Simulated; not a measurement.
# Ga9Rb3, r2SCAN: a self-consistent calculation at fixed positions

Program: an electronic-structure code (development build), plane waves with its own PAW datasets. The cell is disordered. It was generated, and needn't be a real material.

## Input

Lengths are in Å, energies in eV and positions fractional. Keys for the starting density, mixing and convergence are left out.

```yaml
crystal:
  lattice:
    - [6.886543, 2.363586, -0.445331]
    - [0.850166, 6.781139, 0.094099]
    - [-1.10782, -0.527423, 7.455236]
  atoms:
    - { symbol: Ga, position: [0.838726, 0.077316, 0.898937] }
    - { symbol: Ga, position: [0.269948, 0.199543, 0.56881] }
    - { symbol: Ga, position: [0.544298, 0.267307, 0.437015] }
    - { symbol: Ga, position: [0.155701, 0.982076, 0.295406] }
    - { symbol: Ga, position: [0.563937, 0.753702, 0.404172] }
    - { symbol: Ga, position: [0.724736, 0.006447, 0.18744] }
    - { symbol: Ga, position: [0.566269, 0.506412, 0.726972] }
    - { symbol: Ga, position: [0.863339, 0.368028, 0.542426] }
    - { symbol: Rb, position: [0.014058, 0.760799, 0.573439] }
    - { symbol: Rb, position: [0.882011, 0.477033, 0.136609] }
    - { symbol: Rb, position: [0.332078, 0.551349, 0.055257] }
    - { symbol: Ga, position: [0.237068, 0.043555, 0.93714] }
kpoints:
  mp_grid: { grid: [3, 3, 3], shift: [0.5, 0.0, 0.5] }
magnetization:
  spin_polarized: false
scf:
  occupations: { method: fermi_dirac }
  lower_state_search: "off"
hamiltonian:
  pseudopotentials: { kind: paw }
  xc: r2scan
basis:
  ecutwfc: 500
```

## Result

- Free energy: -43943.6565 eV per cell, -3661.9714 eV per atom (its zero depends on the PAW datasets)
- Energy extrapolated to zero smearing: -43943.5614 eV per cell
- Valence electrons: 144
- k-points at the start of the run: 14
- Spin: not polarised

Electrons near each atom are the smooth valence density's integral over a sphere (radii in Å: Ga 1.40, Rb 1.40). The spheres may overlap, only waves up to 11 Å⁻¹ are summed, and the values aren't ionic charges.

| Atom | Electrons |
|---|---|
| Ga 1 | 11.81 |
| Ga 2 | 11.87 |
| Ga 3 | 11.95 |
| Ga 4 | 11.88 |
| Ga 5 | 11.85 |
| Ga 6 | 11.83 |
| Ga 7 | 11.84 |
| Ga 8 | 11.99 |
| Rb 9 | 7.54 |
| Rb 10 | 7.53 |
| Rb 11 | 7.51 |
| Ga 12 | 11.70 |

Long-wave Fourier components of the smooth valence density, as the integral over the cell of the density times exp(-iG·r), in electrons:

| h k l | d, Å | Re | Im |
|---|---|---|---|
| 0 0 1 | 7.366 | -18.1 | -7.20 |
| 1 0 0 | 6.410 | -5.93 | 7.98 |
| 0 1 0 | 6.142 | 14.8 | -18.7 |
| 1 1 0 | 5.891 | 15.8 | -15.4 |
| 1 0 -1 | 5.436 | 8.33 | -4.02 |
| 1 1 -1 | 5.032 | 6.69 | 0.55 |
| 0 1 1 | 4.779 | 25.7 | -8.48 |
| 0 1 -1 | 4.657 | 5.09 | 21.5 |
| 1 0 1 | 4.398 | 14.3 | -1.70 |
| 1 1 1 | 4.263 | 15.6 | 15.4 |
| 1 -1 0 | 3.704 | 14.0 | -10.4 |
| 0 0 2 | 3.683 | 16.9 | 3.46 |
| 2 1 0 | 3.540 | -16.6 | 4.38 |
| 1 0 -2 | 3.531 | 0.30 | 2.54 |

This state isn't known to be the ground state.
